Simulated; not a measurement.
# Ba2Pt4O8, r2SCAN: a self-consistent calculation at fixed positions

Program: an electronic-structure code (development build), plane waves with its own PAW datasets. The cell is a known structure type with other elements put in, at an estimated volume. It was generated, and needn't be a real material.

## Input

Lengths are in Å, energies in eV and positions fractional. Keys for the starting density, mixing and convergence are left out.

```yaml
crystal:
  lattice:
    - [0.0, 6.318692, 0.0]
    - [6.318692, 0.0, 0.0]
    - [3.159346, 3.159346, -5.037009]
  atoms:
    - { symbol: Ba, position: [0.375, 0.125, 0.75] }
    - { symbol: Ba, position: [0.625, 0.875, 0.25] }
    - { symbol: Pt, position: [0.5, 0.5, 0.0] }
    - { symbol: Pt, position: [0.0, 0.5, 0.5] }
    - { symbol: Pt, position: [0.0, 0.5, 0.0] }
    - { symbol: Pt, position: [0.0, 0.0, 0.5] }
    - { symbol: O, position: [0.3447, 0.4758, 0.3436] }
    - { symbol: O, position: [0.9758, 0.3117, 0.8436] }
    - { symbol: O, position: [0.8117, 0.1806, 0.3436] }
    - { symbol: O, position: [0.6806, 0.8447, 0.8436] }
    - { symbol: O, position: [0.6553, 0.5242, 0.6564] }
    - { symbol: O, position: [0.0242, 0.6883, 0.1564] }
    - { symbol: O, position: [0.1883, 0.8194, 0.6564] }
    - { symbol: O, position: [0.3194, 0.1553, 0.1564] }
kpoints:
  mp_grid: { grid: [4, 4, 4], shift: [0.0, 0.0, 0.5] }
magnetization:
  spin_polarized: false
scf:
  occupations: { method: fermi_dirac }
  lower_state_search: "off"
hamiltonian:
  pseudopotentials: { kind: paw }
  xc: r2scan
basis:
  ecutwfc: 500
```

## Result

- Free energy: -66623.2458 eV per cell, -4758.8033 eV per atom (its zero depends on the PAW datasets)
- Energy extrapolated to zero smearing: -66623.1194 eV per cell
- Valence electrons: 140
- k-points at the start of the run: 12
- Spin: not polarised

Electrons near each atom are the smooth valence density's integral over a sphere (radii in Å: Ba 1.40, Pt 1.40, O 0.95). The spheres may overlap, only waves up to 11 Å⁻¹ are summed, and the values aren't ionic charges.

| Atom | Electrons |
|---|---|
| Ba 1 | 7.41 |
| Ba 2 | 7.41 |
| Pt 3 | 17.38 |
| Pt 4 | 17.38 |
| Pt 5 | 17.38 |
| Pt 6 | 17.38 |
| O 7 | 5.73 |
| O 8 | 5.73 |
| O 9 | 5.73 |
| O 10 | 5.73 |
| O 11 | 5.73 |
| O 12 | 5.73 |
| O 13 | 5.73 |
| O 14 | 5.73 |

Long-wave Fourier components of the smooth valence density, as its integral over the cell times exp(-iG·r), in electrons:

| h k l | d, Å | Re | Im |
|---|---|---|---|
| 0 1 0 | 5.353 | -24.7 | 0.00 |
| 0 1 1 | 5.353 | -24.7 | 0.00 |
| 1 0 0 | 5.353 | 24.7 | 0.00 |
| 1 0 1 | 5.353 | -24.7 | 0.00 |
| 1 1 0 | 3.342 | -6.25 | 0.00 |
| 1 1 2 | 3.342 | 6.25 | 0.00 |
| 1 -1 1 | 3.342 | 6.25 | 0.00 |
| 1 -1 -1 | 3.342 | -6.25 | 0.00 |
| 0 2 1 | 3.159 | -15.3 | 0.00 |
| 2 0 1 | 3.159 | 15.3 | 0.00 |
| 0 1 2 | 2.965 | -15.4 | 0.00 |
| 0 1 -1 | 2.965 | -15.4 | 0.00 |
| 1 0 2 | 2.965 | 15.4 | 0.00 |
| 1 0 -1 | 2.965 | -15.4 | 0.00 |

This state isn't known to be the ground state.
